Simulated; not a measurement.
# OsF6K, r2SCAN: a self-consistent calculation at fixed positions

Program: an electronic-structure code (development build), plane waves with its own PAW datasets. The cell is strained, with displaced atoms. It was generated, and needn't be a real material.

## Input

Lengths are in Å, energies in eV and positions fractional. Keys for the starting density, mixing and convergence are left out.

```yaml
crystal:
  lattice:
    - [4.928621, 0.011858, 0.006249]
    - [-0.604248, 4.880365, 0.000915]
    - [-0.611558, -0.697123, 4.836276]
  atoms:
    - { symbol: Os, position: [0.012025, 0.007873, 0.981488] }
    - { symbol: F, position: [0.721873, 0.815149, 0.118199] }
    - { symbol: F, position: [0.08583, 0.716408, 0.797252] }
    - { symbol: F, position: [0.798352, 0.116957, 0.714209] }
    - { symbol: F, position: [0.27562, 0.176807, 0.889939] }
    - { symbol: F, position: [0.917031, 0.285835, 0.247775] }
    - { symbol: F, position: [0.215666, 0.865442, 0.280265] }
    - { symbol: K, position: [0.495469, 0.495372, 0.493637] }
kpoints:
  mp_grid: { grid: [4, 4, 4], shift: [0.0, 0.5, 0.5] }
magnetization:
  spin_polarized: false
scf:
  occupations: { method: methfessel_paxton, width: 0.2144 }
  lower_state_search: "off"
hamiltonian:
  pseudopotentials: { kind: paw }
  xc: r2scan
basis:
  ecutwfc: 500
```

## Result

- Free energy: -17795.7337 eV per cell, -2224.4667 eV per atom (its zero depends on the PAW datasets)
- Energy extrapolated to zero smearing: -17795.7149 eV per cell
- Valence electrons: 67
- k-points at the start of the run: 32
- Spin: not polarised

Electrons near each atom are the smooth valence density's integral over a sphere (radii in Å: Os 1.40, F 0.96, K 1.40). The spheres may overlap, only waves up to 11 Å⁻¹ are summed, and the values aren't ionic charges.

| Atom | Electrons |
|---|---|
| Os 1 | 17.61 |
| F 2 | 6.79 |
| F 3 | 6.93 |
| F 4 | 6.86 |
| F 5 | 7.05 |
| F 6 | 6.76 |
| F 7 | 6.77 |
| K 8 | 7.80 |

Long-wave Fourier components of the smooth valence density, as the integral over the cell of the density times exp(-iG·r), in electrons:

| h k l | d, Å | Re | Im |
|---|---|---|---|
| 1 0 0 | 4.844 | 17.6 | -1.27 |
| 0 0 1 | 4.837 | 14.1 | 0.32 |
| 0 1 0 | 4.832 | 17.0 | -0.05 |
| 1 0 -1 | 3.692 | 13.3 | -3.46 |
| 0 1 -1 | 3.691 | 13.8 | -0.74 |
| 1 -1 0 | 3.685 | 11.9 | 0.23 |
| 1 1 0 | 3.207 | 17.1 | -1.23 |
| 1 0 1 | 3.205 | 16.2 | -0.09 |
| 0 1 1 | 3.199 | 19.9 | 3.13 |
| 1 1 -1 | 2.938 | 7.84 | -1.48 |
| 1 -1 1 | 2.933 | 13.0 | -0.11 |
| 1 -1 -1 | 2.929 | 7.59 | -3.44 |
| 1 1 1 | 2.469 | -17.4 | 0.68 |
| 2 0 0 | 2.422 | -1.74 | -0.35 |

This state isn't known to be the ground state.
